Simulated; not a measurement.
# GeF6N2, PBE: a self-consistent calculation at fixed positions

Program: an electronic-structure code (development build), plane waves with its own PAW datasets. The cell is a slab in vacuum. It was generated, and needn't be a real material.

## Input

Lengths are in Å, energies in eV and positions fractional. Keys for the starting density, mixing and convergence are left out.

```yaml
crystal:
  lattice:
    - [5.889481, 0.0, 0.0]
    - [-2.770025, 4.912432, 0.0]
    - [0.0, 0.0, 19.50352252]
  atoms:
    - { symbol: Ge, position: [0.014175, 0.993168, 0.50181029] }
    - { symbol: F, position: [0.119387, 0.805678, 0.5533608] }
    - { symbol: F, position: [0.148804, 0.256606, 0.55812255] }
    - { symbol: F, position: [0.704484, 0.832968, 0.55454474] }
    - { symbol: F, position: [0.862703, 0.156926, 0.45738408] }
    - { symbol: F, position: [0.267245, 0.145076, 0.45623298] }
    - { symbol: F, position: [0.876802, 0.714233, 0.45438832] }
    - { symbol: "N", position: [0.319455, 0.642992, 0.56418129] }
    - { symbol: "N", position: [0.661919, 0.315543, 0.43581871] }
kpoints:
  mp_grid: { grid: [4, 4, 1], shift: [0.5, 0.5, 0.0] }
magnetization:
  spin_polarized: false
scf:
  occupations: { method: cold, width: 0.018 }
  lower_state_search: "off"
hamiltonian:
  pseudopotentials: { kind: paw }
  xc: pbe
efield:
  axis: 3
  dipole_correction: true
  amplitude: 0.167
basis:
  ecutwfc: 420
```

## Result

- Free energy: -9895.5036 eV per cell, -1099.5004 eV per atom (its zero depends on the PAW datasets)
- Energy extrapolated to zero smearing: -9895.5044 eV per cell
- Valence electrons: 66
- k-points at the start of the run: 8
- Spin: not polarised

Electrons near each atom are the smooth valence density's integral over a sphere (radii in Å: Ge 1.40, F 0.96, N 1.02). The spheres may overlap, only waves up to 11 Å⁻¹ are summed, and the values aren't ionic charges.

| Atom | Electrons |
|---|---|
| Ge 1 | 16.97 |
| F 2 | 6.70 |
| F 3 | 6.75 |
| F 4 | 6.64 |
| F 5 | 6.69 |
| F 6 | 6.88 |
| F 7 | 6.79 |
| N 8 | 4.01 |
| N 9 | 4.00 |

Long-wave Fourier components of the smooth valence density, as its integral over the cell times exp(-iG·r), in electrons:

| h k l | d, Å | Re | Im |
|---|---|---|---|
| 0 0 1 | 19.503 | -62.6 | 1.56 |
| 0 0 2 | 9.752 | 52.9 | -2.64 |
| 0 0 3 | 6.501 | -38.9 | 2.88 |
| 1 0 0 | 5.130 | 22.4 | -1.60 |
| 1 -1 0 | 4.972 | 20.4 | -2.25 |
| 1 0 1 | 4.961 | -17.0 | 1.83 |
| 1 0 -1 | 4.961 | -26.7 | 1.10 |
| 0 1 0 | 4.912 | 18.4 | 0.96 |
| 0 0 4 | 4.876 | 23.1 | -2.15 |
| 1 -1 1 | 4.818 | -24.8 | 3.34 |
| 1 -1 -1 | 4.818 | -15.0 | 1.24 |
| 0 1 1 | 4.764 | -23.4 | -1.01 |
| 0 1 -1 | 4.764 | -12.8 | -0.78 |
| 1 0 2 | 4.540 | 11.5 | -1.68 |

This state isn't known to be the ground state.
